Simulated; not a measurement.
# As8Pr4Ag4, r2SCAN: a self-consistent calculation at fixed positions

Program: an electronic-structure code (development build), plane waves with its own PAW datasets. The cell is strained, with displaced atoms. It was generated, and needn't be a real material.

## Input

Lengths are in Å, energies in eV and positions fractional. Keys for the starting density, mixing and convergence are left out.

```yaml
crystal:
  lattice:
    - [21.595814, 0.016326, 0.029704]
    - [0.003112, 4.119691, -0.0071]
    - [0.005748, -0.007209, 4.178707]
  atoms:
    - { symbol: As, position: [0.008012, 0.243575, 0.158604] }
    - { symbol: As, position: [0.504832, 0.739439, 0.739025] }
    - { symbol: As, position: [0.486238, 0.253543, 0.277958] }
    - { symbol: As, position: [0.998909, 0.69073, 0.757168] }
    - { symbol: Pr, position: [0.112124, 0.225197, 0.723417], spin: 2.0 }
    - { symbol: Pr, position: [0.378135, 0.749164, 0.290425], spin: -2.0 }
    - { symbol: Pr, position: [0.625657, 0.235924, 0.771014], spin: 2.0 }
    - { symbol: Pr, position: [0.882117, 0.725361, 0.252559], spin: -2.0 }
    - { symbol: Ag, position: [0.253197, 0.25902, 0.284162] }
    - { symbol: Ag, position: [0.252884, 0.73137, 0.767221] }
    - { symbol: Ag, position: [0.749939, 0.270289, 0.250528] }
    - { symbol: Ag, position: [0.75355, 0.776585, 0.785124] }
    - { symbol: As, position: [0.342186, 0.210114, 0.759408] }
    - { symbol: As, position: [0.143951, 0.770048, 0.245435] }
    - { symbol: As, position: [0.854053, 0.269757, 0.769929] }
    - { symbol: As, position: [0.647691, 0.668236, 0.259049] }
kpoints:
  mp_grid: { grid: [1, 5, 4], shift: [0.5, 0.5, 0.0] }
magnetization:
  spin_polarized: true
scf:
  occupations: { method: fermi_dirac }
hamiltonian:
  pseudopotentials: { kind: paw }
  xc: r2scan
basis:
  ecutwfc: 500
```

## Result

- Free energy: -97139.3384 eV per cell, -6071.2086 eV per atom (its zero depends on the PAW datasets)
- Energy extrapolated to zero smearing: -97139.2797 eV per cell
- Valence electrons: 248
- k-points at the start of the run: 11
- Spin: collinear

Electrons near each atom are the smooth valence density's integral over a sphere (radii in Å: As 1.40, Pr 1.40, Ag 1.40). The spheres may overlap, only waves up to 11 Å⁻¹ are summed, and the values aren't ionic charges. The spin moments are the program's own, from other spheres that don't overlap.

| Atom | Electrons | Spin moment, μB |
|---|---|---|
| As 1 | 13.99 | -0.01 |
| As 2 | 13.81 | -0.01 |
| As 3 | 13.84 | 0.01 |
| As 4 | 13.97 | 0.02 |
| Pr 5 | 10.45 | 2.00 |
| Pr 6 | 10.42 | -2.04 |
| Pr 7 | 10.43 | 2.05 |
| Pr 8 | 10.40 | -2.07 |
| Ag 9 | 18.03 | 0.00 |
| Ag 10 | 18.03 | 0.00 |
| Ag 11 | 18.03 | 0.00 |
| Ag 12 | 18.01 | 0.00 |
| As 13 | 14.17 | 0.04 |
| As 14 | 14.08 | -0.04 |
| As 15 | 14.12 | 0.04 |
| As 16 | 14.16 | -0.04 |

Long-wave Fourier components of the smooth valence density, as the integral over the cell of the density times exp(-iG·r), in electrons:

| h k l | d, Å | Re | Im |
|---|---|---|---|
| 1 0 0 | 21.596 | 1.87 | -1.36 |
| 2 0 0 | 10.798 | -29.4 | 1.92 |
| 3 0 0 | 7.199 | 5.20 | -3.25 |
| 4 0 0 | 5.399 | 36.2 | -6.92 |
| 5 0 0 | 4.319 | -8.99 | -8.33 |
| 0 0 1 | 4.179 | 5.26 | 1.93 |
| 0 1 0 | 4.120 | -9.20 | -2.15 |
| 1 0 1 | 4.105 | 9.65 | 10.1 |
| 1 0 -1 | 4.101 | 11.9 | 4.73 |
| 1 1 0 | 4.048 | -1.76 | -8.07 |
| 1 -1 0 | 4.046 | -0.58 | -6.93 |
| 2 0 1 | 3.901 | -12.3 | 0.56 |
| 2 0 -1 | 3.893 | 15.4 | -1.14 |
| 2 1 0 | 3.851 | 11.4 | 3.57 |

This state isn't known to be the ground state. An open f shell has many self-consistent states, and a run often ends in a higher one.
